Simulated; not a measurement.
# Pb2Ga4O8, r2SCAN: a self-consistent calculation at fixed positions

Program: an electronic-structure code (development build), plane waves with its own PAW datasets. The cell is strained, with displaced atoms. It was generated, and needn't be a real material.

## Input

Lengths are in Å, energies in eV and positions fractional. Keys for the starting density, mixing and convergence are left out.

```yaml
crystal:
  lattice:
    - [3.078155, 0.117352, 4.657928]
    - [-0.116636, 8.946593, 0.293374]
    - [-2.434327, 0.190625, 4.475631]
  atoms:
    - { symbol: Pb, position: [0.066435, 0.259059, 0.96052] }
    - { symbol: Pb, position: [0.938025, 0.750596, 0.029087] }
    - { symbol: Ga, position: [0.347491, 0.048316, 0.361531] }
    - { symbol: Ga, position: [0.668653, 0.949036, 0.7062] }
    - { symbol: Ga, position: [0.658322, 0.551379, 0.69829] }
    - { symbol: Ga, position: [0.353817, 0.448844, 0.365516] }
    - { symbol: O, position: [0.373099, 0.063254, 0.00298] }
    - { symbol: O, position: [0.380479, 0.447062, 0.99254] }
    - { symbol: O, position: [0.001271, 0.000999, 0.666418] }
    - { symbol: O, position: [0.007715, 0.507147, 0.671977] }
    - { symbol: O, position: [0.63453, 0.838372, 0.35649] }
    - { symbol: O, position: [0.645452, 0.565088, 0.360267] }
    - { symbol: O, position: [0.619381, 0.754433, 0.866428] }
    - { symbol: O, position: [0.385732, 0.249193, 0.476563] }
kpoints:
  mp_grid: { grid: [4, 2, 4], shift: [0.0, 0.5, 0.5] }
magnetization:
  spin_polarized: false
scf:
  occupations: { method: fermi_dirac }
  lower_state_search: "off"
hamiltonian:
  pseudopotentials: { kind: paw }
  xc: r2scan
basis:
  ecutwfc: 500
```

## Result

- Free energy: -43551.8585 eV per cell, -3110.8470 eV per atom (its zero depends on the PAW datasets)
- Energy extrapolated to zero smearing: -43551.8584 eV per cell
- Valence electrons: 128
- k-points at the start of the run: 16
- Spin: not polarised

Electrons near each atom are the smooth valence density's integral over a sphere (radii in Å: Pb 1.40, Ga 1.40, O 0.95). The spheres may overlap, only waves up to 11 Å⁻¹ are summed, and the values aren't ionic charges.

| Atom | Electrons |
|---|---|
| Pb 1 | 11.80 |
| Pb 2 | 12.19 |
| Ga 3 | 12.74 |
| Ga 4 | 12.70 |
| Ga 5 | 13.20 |
| Ga 6 | 12.96 |
| O 7 | 5.74 |
| O 8 | 5.76 |
| O 9 | 5.72 |
| O 10 | 5.68 |
| O 11 | 5.65 |
| O 12 | 5.77 |
| O 13 | 5.72 |
| O 14 | 5.72 |

Long-wave Fourier components of the smooth valence density, as the integral over the cell of the density times exp(-iG·r), in electrons:

| h k l | d, Å | Re | Im |
|---|---|---|---|
| 0 1 0 | 8.928 | -2.91 | 3.78 |
| 1 0 0 | 4.929 | -16.6 | 1.31 |
| 1 0 1 | 4.546 | -2.51 | 10.9 |
| 0 0 1 | 4.492 | -3.17 | 9.34 |
| 0 2 0 | 4.464 | 23.1 | 1.58 |
| 1 1 0 | 4.330 | -31.6 | -1.97 |
| 1 -1 0 | 4.301 | 34.8 | -0.54 |
| 1 1 1 | 4.168 | 4.37 | -1.35 |
| 0 1 1 | 4.114 | -5.42 | 4.22 |
| 1 -1 1 | 3.943 | -13.3 | 3.43 |
| 0 1 -1 | 3.920 | 7.94 | 2.10 |
| 1 2 0 | 3.322 | -21.6 | -3.79 |
| 1 2 1 | 3.300 | -36.7 | 5.12 |
| 1 -2 0 | 3.296 | -19.6 | -3.18 |

This state isn't known to be the ground state.
